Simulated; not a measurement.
# IrF4Tl2, LDA with spin-orbit coupling: a self-consistent calculation at fixed positions

Program: an electronic-structure code (development build), plane waves with its own PAW datasets. The cell is a known structure type with other elements put in, then strained and with its atoms displaced. It was generated, and needn't be a real material.

## Input

Lengths are in Å, energies in eV and positions fractional. Keys for the starting density, mixing and convergence are left out.

```yaml
crystal:
  lattice:
    - [5.948501, -0.00653, -0.043098]
    - [-0.00653, 6.04669, -0.076059]
    - [-0.025764, -0.045468, 3.755979]
  atoms:
    - { symbol: Ir, position: [0.009095, 0.009643, 0.989897], spin: 1, spin_axis: [-0.29652, 0.86462, 0.40559] }
    - { symbol: F, position: [0.244089, 0.200989, 0.99568] }
    - { symbol: F, position: [0.761662, 0.203757, 0.033828] }
    - { symbol: F, position: [0.770309, 0.768392, 0.015437] }
    - { symbol: F, position: [0.227758, 0.759637, 0.005194] }
    - { symbol: Tl, position: [0.985908, 0.521824, 0.485304] }
    - { symbol: Tl, position: [0.513295, 0.025321, 0.501644] }
kpoints:
  mp_grid: { grid: [3, 3, 5], shift: [0.0, 0.5, 0.5] }
magnetization:
  noncollinear: true
  spin_orbit: true
scf:
  occupations: { method: fermi_dirac }
hamiltonian:
  pseudopotentials: { kind: paw_fr }
  xc: lda
basis:
  ecutwfc: 420
```

## Result

- Free energy: -37227.2640 eV per cell, -5318.1806 eV per atom (its zero depends on the PAW datasets)
- Energy extrapolated to zero smearing: -37227.1927 eV per cell
- Valence electrons: 71
- k-points at the start of the run: 45
- Spin: spinor wavefunctions
- Total spin moment of the cell: about (0.1, 0.1, 0.0) μB

Electrons near each atom are the smooth valence density's integral over a sphere (radii in Å: Ir 1.40, F 0.96, Tl 1.40). The spheres may overlap, only waves up to 11 Å⁻¹ are summed, and the values aren't ionic charges. The spin moments are the program's own, under a smooth weight round each atom that overlaps its neighbours', so an atom can show some of a neighbour's spin and they needn't add up to the total.

| Atom | Electrons | Spin moment (x, y, z), μB |
|---|---|---|
| Ir 1 | 16.45 | 0.08, 0.10, 0.01 |
| F 2 | 6.77 | 0.02, 0.03, 0.00 |
| F 3 | 6.73 | 0.01, 0.02, 0.00 |
| F 4 | 6.66 | 0.01, 0.01, 0.00 |
| F 5 | 6.66 | 0.01, 0.01, 0.00 |
| Tl 6 | 11.12 | 0.00, 0.00, 0.00 |
| Tl 7 | 11.15 | 0.00, 0.00, 0.00 |

Long-wave Fourier components of the smooth valence density, as its integral over the cell times exp(-iG·r), in electrons:

| h k l | d, Å | Re | Im |
|---|---|---|---|
| 0 1 0 | 6.045 | 19.7 | -0.53 |
| 1 0 0 | 5.948 | 17.0 | 1.01 |
| 1 -1 0 | 4.245 | -5.04 | -3.41 |
| 1 1 0 | 4.235 | -4.99 | 2.34 |
| 0 0 1 | 3.755 | 18.6 | -1.78 |
| 0 1 -1 | 3.226 | 14.6 | -0.90 |
| 1 0 -1 | 3.196 | 10.5 | -1.72 |
| 1 0 1 | 3.155 | 13.9 | -2.22 |
| 0 1 1 | 3.155 | 14.1 | 1.18 |
| 0 2 0 | 3.023 | 3.49 | -9.49 |
| 2 0 0 | 2.974 | 2.16 | -0.78 |
| 1 1 -1 | 2.849 | 21.8 | -2.17 |
| 1 -1 1 | 2.823 | 22.5 | 3.19 |
| 1 -1 -1 | 2.802 | 21.8 | -0.66 |

This state isn't known to be the ground state.
